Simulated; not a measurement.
# B4N4, PBE0: a self-consistent calculation at fixed positions

Program: an electronic-structure code (development build), plane waves with its own PAW datasets. The cell is strained, with displaced atoms. It was generated, and needn't be a real material.

## Input

Lengths are in Å, energies in eV and positions fractional. Keys for the starting density, mixing and convergence are left out.

```yaml
crystal:
  lattice:
    - [3.913342, 2.276101, 0.018845]
    - [-1.300068, 2.268516, 0.003299]
    - [0.020191, 0.021553, 6.729208]
  atoms:
    - { symbol: B, position: [0.052995, 0.020273, 0.465965] }
    - { symbol: B, position: [0.525751, 0.498929, 0.499284] }
    - { symbol: B, position: [0.199345, 0.475136, 0.983724] }
    - { symbol: B, position: [0.66322, 0.969824, 0.977524] }
    - { symbol: "N", position: [0.014176, 0.961578, 0.981406] }
    - { symbol: "N", position: [0.502036, 0.456572, 0.998396] }
    - { symbol: "N", position: [0.137286, 0.546122, 0.508762] }
    - { symbol: "N", position: [0.666324, 0.037159, 0.527244] }
kpoints:
  mp_grid: { grid: [2, 4, 2], shift: [0, 0, 0] }
magnetization:
  spin_polarized: false
scf:
  occupations: { method: fermi_dirac }
hamiltonian:
  pseudopotentials: { kind: paw }
  xc: pbe0
basis:
  ecutwfc: 420
```

## Result

The hybrid ran on the mesh above. Its free energy and density were then corrected to a 4×7×3 mesh, by adding the change that a PBE run showed between the two meshes.

- Free energy: -2166.1528 eV per cell, -270.7691 eV per atom (its zero depends on the PAW datasets)
- Valence electrons: 32
- k-points at the start of the run: 12
- Spin: not polarised

Electrons near each atom are the smooth valence density's integral over a sphere (radii in Å: B 1.15, N 1.02). The spheres may overlap, only waves up to 11 Å⁻¹ are summed, and the values aren't ionic charges.

| Atom | Electrons |
|---|---|
| B 1 | 4.12 |
| B 2 | 3.80 |
| B 3 | 4.16 |
| B 4 | 3.78 |
| N 5 | 5.22 |
| N 6 | 5.50 |
| N 7 | 5.42 |
| N 8 | 5.28 |

Long-wave Fourier components of the smooth valence density, as its integral over the cell times exp(-iG·r), in electrons:

| h k l | d, Å | Re | Im |
|---|---|---|---|
| 0 0 1 | 6.729 | 0.06 | 1.75 |
| 1 0 0 | 4.527 | 0.20 | -0.35 |
| 1 0 1 | 3.771 | -1.36 | -0.75 |
| 1 0 -1 | 3.742 | -0.30 | -0.54 |
| 0 0 2 | 3.365 | 20.2 | 0.48 |
| 1 0 2 | 2.711 | 0.93 | 0.91 |
| 1 0 -2 | 2.690 | -0.74 | -1.58 |
| 0 1 0 | 2.615 | -0.02 | -0.03 |
| 0 1 1 | 2.439 | -0.07 | 0.35 |
| 0 1 -1 | 2.435 | -0.04 | -0.64 |
| 1 1 0 | 2.270 | 3.85 | 6.78 |
| 2 0 0 | 2.264 | 3.86 | -6.96 |
| 1 -1 0 | 2.258 | 1.82 | 2.63 |
| 0 0 3 | 2.243 | 0.22 | 2.64 |

This state isn't known to be the ground state.
